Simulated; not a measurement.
# Cu4Ag4S4, PBE +U: a self-consistent calculation at fixed positions

Program: an electronic-structure code (development build), plane waves with its own PAW datasets. The cell matches entry 9011277 of the Crystallography Open Database, at 1.027 times its volume per atom.

## Input

Lengths are in Å, energies in eV and positions fractional. Keys for the starting density, mixing and convergence are left out.

```yaml
crystal:
  lattice:
    - [4.0795108, 0.0, 0.0]
    - [0.0, 6.65035633, 0.0]
    - [0.0, 0.0, 7.98617893]
  atoms:
    - { symbol: Cu, position: [0.0, 0.569, 0.72] }
    - { symbol: Cu, position: [0.0, 0.431, 0.22] }
    - { symbol: Cu, position: [0.5, 0.075, 0.738] }
    - { symbol: Cu, position: [0.5, 0.925, 0.238] }
    - { symbol: Ag, position: [0.0, 0.944, 0.5] }
    - { symbol: Ag, position: [0.0, 0.056, 0.0] }
    - { symbol: Ag, position: [0.5, 0.427, 0.9636] }
    - { symbol: Ag, position: [0.5, 0.573, 0.4636] }
    - { symbol: S, position: [0.0, 0.202, 0.712] }
    - { symbol: S, position: [0.0, 0.798, 0.212] }
    - { symbol: S, position: [0.5, 0.722, 0.768] }
    - { symbol: S, position: [0.5, 0.278, 0.268] }
kpoints:
  mp_grid: { grid: [5, 3, 3], shift: [0.0, 0.5, 0.0] }
magnetization:
  spin_polarized: true
scf:
  occupations: { method: methfessel_paxton, width: 0.0171 }
hamiltonian:
  pseudopotentials: { kind: paw }
  xc: pbe
  hubbard: { projectors: atomic, sites: [{ species: Cu, l: d, u_eff: 4.38 }] }
basis:
  ecutwfc: 420
```

## Result

- Free energy: -60471.0346 eV per cell, -5039.2529 eV per atom (its zero depends on the PAW datasets)
- Energy extrapolated to zero smearing: -60471.0346 eV per cell
- Valence electrons: 176
- k-points at the start of the run: 12
- Spin: collinear, with every site's spin moment under 0.01 μB

Electrons near each atom are the smooth valence density's integral over a sphere (radii in Å: Cu 1.40, Ag 1.40, S 1.32). The spheres may overlap, only waves up to 11 Å⁻¹ are summed, and the values aren't ionic charges.

| Atom | Electrons |
|---|---|
| Cu 1 | 18.57 |
| Cu 2 | 18.57 |
| Cu 3 | 18.78 |
| Cu 4 | 18.78 |
| Ag 5 | 18.01 |
| Ag 6 | 18.01 |
| Ag 7 | 17.93 |
| Ag 8 | 17.93 |
| S 9 | 5.53 |
| S 10 | 5.53 |
| S 11 | 5.38 |
| S 12 | 5.38 |

Long-wave Fourier components of the smooth valence density, as the integral over the cell of the density times exp(-iG·r), in electrons:

| h k l | d, Å | Re | Im |
|---|---|---|---|
| 0 1 0 | 6.650 | 2.08 | 0.00 |
| 0 1 1 | 5.111 | 4.14 | -23.7 |
| 0 1 -1 | 5.111 | -4.14 | -23.7 |
| 0 0 2 | 3.993 | -19.7 | -5.43 |
| 1 1 0 | 3.477 | -1.68 | 0.00 |
| 1 -1 0 | 3.477 | -1.68 | 0.00 |
| 0 1 2 | 3.423 | 1.95 | -5.77 |
| 0 1 -2 | 3.423 | 1.95 | 5.77 |
| 0 2 0 | 3.325 | 63.8 | 0.00 |
| 1 1 1 | 3.188 | -17.6 | -0.43 |
| 1 1 -1 | 3.188 | 17.6 | -0.43 |
| 1 -1 1 | 3.188 | 17.6 | 0.43 |
| 1 -1 -1 | 3.188 | -17.6 | 0.43 |
| 0 2 1 | 3.070 | 46.0 | 9.74 |

This state isn't known to be the ground state.
